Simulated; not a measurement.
# KPt2Er, r2SCAN: a self-consistent calculation at fixed positions

Program: an electronic-structure code (development build), plane waves with its own PAW datasets. The cell is a known structure type with other elements put in, then strained and with its atoms displaced. It was generated, and needn't be a real material.

## Input

Lengths are in Å, energies in eV and positions fractional. Keys for the starting density, mixing and convergence are left out.

```yaml
crystal:
  lattice:
    - [3.528505, 0.009478, -0.005437]
    - [-1.756045, 3.084916, -0.032157]
    - [-0.015289, -2.13248, 6.467762]
  atoms:
    - { symbol: K, position: [0.996729, 0.012082, 0.004411] }
    - { symbol: Pt, position: [0.232815, 0.467434, 0.723287] }
    - { symbol: Pt, position: [0.748944, 0.519091, 0.276164] }
    - { symbol: Er, position: [0.497828, 0.991459, 0.501806] }
kpoints:
  mp_grid: { grid: [6, 6, 3], shift: [0.0, 0.5, 0.5] }
magnetization:
  spin_polarized: false
scf:
  occupations: { method: fermi_dirac, width: 0.019 }
  lower_state_search: standard
hamiltonian:
  pseudopotentials: { kind: paw }
  xc: r2scan
basis:
  ecutwfc: 500
```

## Result

- Free energy: -38710.2694 eV per cell, -9677.5674 eV per atom (its zero depends on the PAW datasets)
- Energy extrapolated to zero smearing: -38710.2537 eV per cell
- Valence electrons: 67
- k-points at the start of the run: 54
- Spin: not polarised

Electrons near each atom are the smooth valence density's integral over a sphere (radii in Å: K 1.40, Pt 1.40, Er 1.40). The spheres may overlap, only waves up to 11 Å⁻¹ are summed, and the values aren't ionic charges.

| Atom | Electrons |
|---|---|
| K 1 | 8.32 |
| Pt 2 | 17.42 |
| Pt 3 | 17.42 |
| Er 4 | 20.89 |

Long-wave Fourier components of the smooth valence density, as its integral over the cell times exp(-iG·r), in electrons:

| h k l | d, Å | Re | Im |
|---|---|---|---|
| 0 0 1 | 6.443 | -17.4 | 0.00 |
| 0 0 2 | 3.222 | -1.54 | -0.71 |
| 0 1 -1 | 3.061 | -9.49 | -1.20 |
| 1 0 0 | 3.026 | -8.40 | -0.03 |
| 1 -1 0 | 3.015 | -7.06 | 1.10 |
| 1 0 -1 | 2.938 | -2.03 | -0.59 |
| 0 1 0 | 2.923 | -1.92 | -0.49 |
| 1 -1 1 | 2.922 | -2.16 | -0.76 |
| 0 1 -2 | 2.630 | 36.4 | 1.65 |
| 1 0 1 | 2.576 | 35.5 | 1.08 |
| 1 -1 -1 | 2.574 | 35.2 | 0.40 |
| 1 0 -2 | 2.421 | -3.48 | 0.11 |
| 1 -1 2 | 2.408 | -4.47 | 1.01 |
| 0 1 1 | 2.387 | -2.71 | -0.67 |

This state isn't known to be the ground state.
